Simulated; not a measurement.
# Si4Hf2, PBE: a self-consistent calculation at fixed positions

Program: an electronic-structure code (development build), plane waves with its own PAW datasets. The cell is a crystal's, with a point defect. It was generated, and needn't be a real material.

## Input

Lengths are in Å, energies in eV and positions fractional. Keys for the starting density, mixing and convergence are left out.

```yaml
crystal:
  lattice:
    - [3.572619, 0.019103, -0.02513]
    - [1.748411, -7.051174, 0.011394]
    - [0.024918, 0.011975, -3.55022]
  atoms:
    - { symbol: Si, position: [0.447487, 0.106977, 0.81163] }
    - { symbol: Si, position: [0.580576, 0.888471, 0.282835] }
    - { symbol: Si, position: [0.117351, 0.772549, 0.751369] }
    - { symbol: Hf, position: [0.890893, 0.19894, 0.202461] }
    - { symbol: Hf, position: [0.809751, 0.516901, 0.74087] }
    - { symbol: Si, position: [0.304785, 0.477239, 0.188011] }
kpoints:
  mp_grid: { grid: [5, 3, 5], shift: [0.0, 0.0, 0.0] }
magnetization:
  spin_polarized: false
scf:
  occupations: { method: fermi_dirac }
  lower_state_search: "off"
hamiltonian:
  pseudopotentials: { kind: paw }
  xc: pbe
basis:
  ecutwfc: 420
```

## Result

- Free energy: -33983.6660 eV per cell, -5663.9443 eV per atom (its zero depends on the PAW datasets)
- Energy extrapolated to zero smearing: -33983.6183 eV per cell
- Valence electrons: 68
- k-points at the start of the run: 38
- Spin: not polarised

Electrons near each atom are the smooth valence density's integral over a sphere (radii in Å: Si 1.40, Hf 1.40). The spheres may overlap, only waves up to 11 Å⁻¹ are summed, and the values aren't ionic charges.

| Atom | Electrons |
|---|---|
| Si 1 | 4.05 |
| Si 2 | 3.65 |
| Si 3 | 3.61 |
| Hf 4 | 24.61 |
| Hf 5 | 24.66 |
| Si 6 | 4.04 |

Long-wave Fourier components of the smooth valence density, as its integral over the cell times exp(-iG·r), in electrons:

| h k l | d, Å | Re | Im |
|---|---|---|---|
| 0 1 0 | 7.060 | -14.0 | -17.4 |
| 0 0 1 | 3.550 | 5.62 | 0.90 |
| 0 2 0 | 3.530 | 4.05 | -14.7 |
| 1 0 0 | 3.472 | 19.5 | 27.6 |
| 1 1 0 | 3.454 | 5.76 | -24.2 |
| 0 1 -1 | 3.180 | 20.6 | 16.3 |
| 0 1 1 | 3.163 | -15.8 | -27.8 |
| 1 -1 0 | 2.860 | -11.5 | -0.36 |
| 1 2 0 | 2.831 | 3.67 | -2.51 |
| 0 2 -1 | 2.511 | 0.18 | -28.3 |
| 1 0 1 | 2.501 | -1.69 | -3.40 |
| 0 2 1 | 2.495 | -8.51 | 22.6 |
| 1 1 1 | 2.491 | 9.62 | -20.2 |
| 1 0 -1 | 2.463 | 7.51 | 6.76 |

This state isn't known to be the ground state.
